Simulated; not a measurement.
# PrCo2AlC, PBE: a self-consistent calculation at fixed positions

Program: an electronic-structure code (development build), plane waves with its own PAW datasets. The cell is a crystal's, with a point defect. It was generated, and needn't be a real material.

## Input

Lengths are in Å, energies in eV and positions fractional. Keys for the starting density, mixing and convergence are left out.

```yaml
crystal:
  lattice:
    - [-1.974829, 2.968561, 4.340369]
    - [4.010924, -0.003824, 0.031247]
    - [1.969166, 2.963514, -4.339523]
  atoms:
    - { symbol: Pr, position: [0.812991, 0.311312, 0.20542] }
    - { symbol: Co, position: [0.282589, 0.980379, 0.313183] }
    - { symbol: Co, position: [0.693037, 0.001067, 0.689716] }
    - { symbol: Al, position: [0.470017, 0.508885, 0.472936] }
    - { symbol: C, position: [0.991252, 0.998676, 0.008362] }
kpoints:
  mp_grid: { grid: [4, 5, 4], shift: [0.0, 0.5, 0.0] }
magnetization:
  spin_polarized: false
scf:
  occupations: { method: fermi_dirac }
  lower_state_search: "off"
hamiltonian:
  pseudopotentials: { kind: paw }
  xc: pbe
basis:
  ecutwfc: 420
```

## Result

- Free energy: -17973.1842 eV per cell, -3594.6368 eV per atom (its zero depends on the PAW datasets)
- Energy extrapolated to zero smearing: -17972.9523 eV per cell
- Valence electrons: 54
- k-points at the start of the run: 42
- Spin: not polarised

Electrons near each atom are the smooth valence density's integral over a sphere (radii in Å: Pr 1.40, Co 1.39, Al 1.40, C 1.06). The spheres may overlap, only waves up to 11 Å⁻¹ are summed, and the values aren't ionic charges.

| Atom | Electrons |
|---|---|
| Pr 1 | 10.42 |
| Co 2 | 17.31 |
| Co 3 | 17.06 |
| Al 4 | 2.45 |
| C 5 | 3.81 |

Long-wave Fourier components of the smooth valence density, as its integral over the cell times exp(-iG·r), in electrons:

| h k l | d, Å | Re | Im |
|---|---|---|---|
| 1 0 0 | 4.904 | -3.11 | 7.52 |
| 0 0 1 | 4.902 | -7.21 | -9.02 |
| 1 0 -1 | 4.355 | 27.0 | 7.97 |
| 0 1 0 | 3.665 | 26.7 | -4.82 |
| 1 -1 -1 | 3.622 | 27.2 | -5.72 |
| 1 -1 0 | 3.325 | -12.2 | 0.20 |
| 0 1 1 | 3.320 | -11.5 | 0.21 |
| 1 0 1 | 2.966 | -11.3 | -1.81 |
| 0 1 -1 | 2.659 | -4.33 | -3.39 |
| 1 1 0 | 2.657 | 0.54 | -3.68 |
| 2 -1 -1 | 2.627 | 0.16 | -2.97 |
| 1 -1 -2 | 2.624 | -3.67 | -2.40 |
| 2 0 -1 | 2.608 | -6.31 | -2.36 |
| 1 0 -2 | 2.607 | -13.1 | -3.09 |

This state isn't known to be the ground state.
